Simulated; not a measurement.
# Ag2AsKO4F, a composed functional: a self-consistent calculation at fixed positions

Program: an electronic-structure code (development build), plane waves with its own PAW datasets. The cell is a crystal's, with a point defect. It was generated, and needn't be a real material.

## Input

Lengths are in Å, energies in eV and positions fractional. Keys for the starting density, mixing and convergence are left out.

```yaml
crystal:
  lattice:
    - [-2.961969, 3.005937, 3.548782]
    - [3.0286, -3.015317, 3.612146]
    - [2.914366, 2.967714, -3.556601]
  atoms:
    - { symbol: Ag, position: [0.249337, 0.748156, 0.496581] }
    - { symbol: Ag, position: [0.754647, 0.251893, 0.512024] }
    - { symbol: As, position: [0.998343, 0.993127, 0.994592] }
    - { symbol: K, position: [0.498148, 0.495942, 0.991572] }
    - { symbol: O, position: [0.03171, 0.70066, 0.003588] }
    - { symbol: O, position: [0.307812, 0.303136, 0.336768] }
    - { symbol: O, position: [0.689124, 0.034173, 0.996443] }
    - { symbol: O, position: [0.968794, 0.967551, 0.66303] }
    - { symbol: F, position: [0.102661, 0.061917, 0.400424] }
kpoints:
  mp_grid: { grid: [4, 4, 4], shift: [0.0, 0.5, 0.5] }
magnetization:
  spin_polarized: false
scf:
  occupations: { method: fermi_dirac }
  lower_state_search: "off"
hamiltonian:
  pseudopotentials: { kind: paw }
  xc: { exchange: r2scan, correlation: pbesol }
basis:
  ecutwfc: 500
```

## Result

- Free energy: -24725.9193 eV per cell, -2747.3244 eV per atom (its zero depends on the PAW datasets)
- Energy extrapolated to zero smearing: -24725.8373 eV per cell
- Valence electrons: 93
- k-points at the start of the run: 32
- Spin: not polarised

Electrons near each atom are the smooth valence density's integral over a sphere (radii in Å: Ag 1.40, As 1.40, K 1.40, O 0.95, F 0.96). The spheres may overlap, only waves up to 11 Å⁻¹ are summed, and the values aren't ionic charges.

| Atom | Electrons |
|---|---|
| Ag 1 | 17.91 |
| Ag 2 | 17.87 |
| As 3 | 16.70 |
| K 4 | 7.85 |
| O 5 | 5.80 |
| O 6 | 5.71 |
| O 7 | 5.73 |
| O 8 | 5.78 |
| F 9 | 6.85 |

Long-wave Fourier components of the smooth valence density, as its integral over the cell times exp(-iG·r), in electrons:

| h k l | d, Å | Re | Im |
|---|---|---|---|
| 0 1 0 | 4.615 | 17.9 | -2.05 |
| 0 1 -1 | 4.592 | 7.73 | 5.52 |
| 1 0 0 | 4.581 | 17.5 | -3.74 |
| 1 0 -1 | 4.531 | 11.2 | 6.03 |
| 1 -1 0 | 4.246 | -1.43 | -2.08 |
| 0 0 1 | 4.179 | -12.2 | -2.00 |
| 1 1 -1 | 3.580 | -13.9 | 5.70 |
| 1 -1 1 | 2.986 | 25.3 | -2.87 |
| 1 -1 -1 | 2.971 | 27.3 | 3.44 |
| 0 2 -1 | 2.758 | 36.1 | -6.58 |
| 1 1 0 | 2.734 | 39.5 | 8.69 |
| 2 0 -1 | 2.717 | 38.4 | -8.04 |
| 1 1 -2 | 2.704 | 33.1 | 9.16 |
| 1 -2 1 | 2.523 | -1.27 | 4.62 |

This state isn't known to be the ground state.
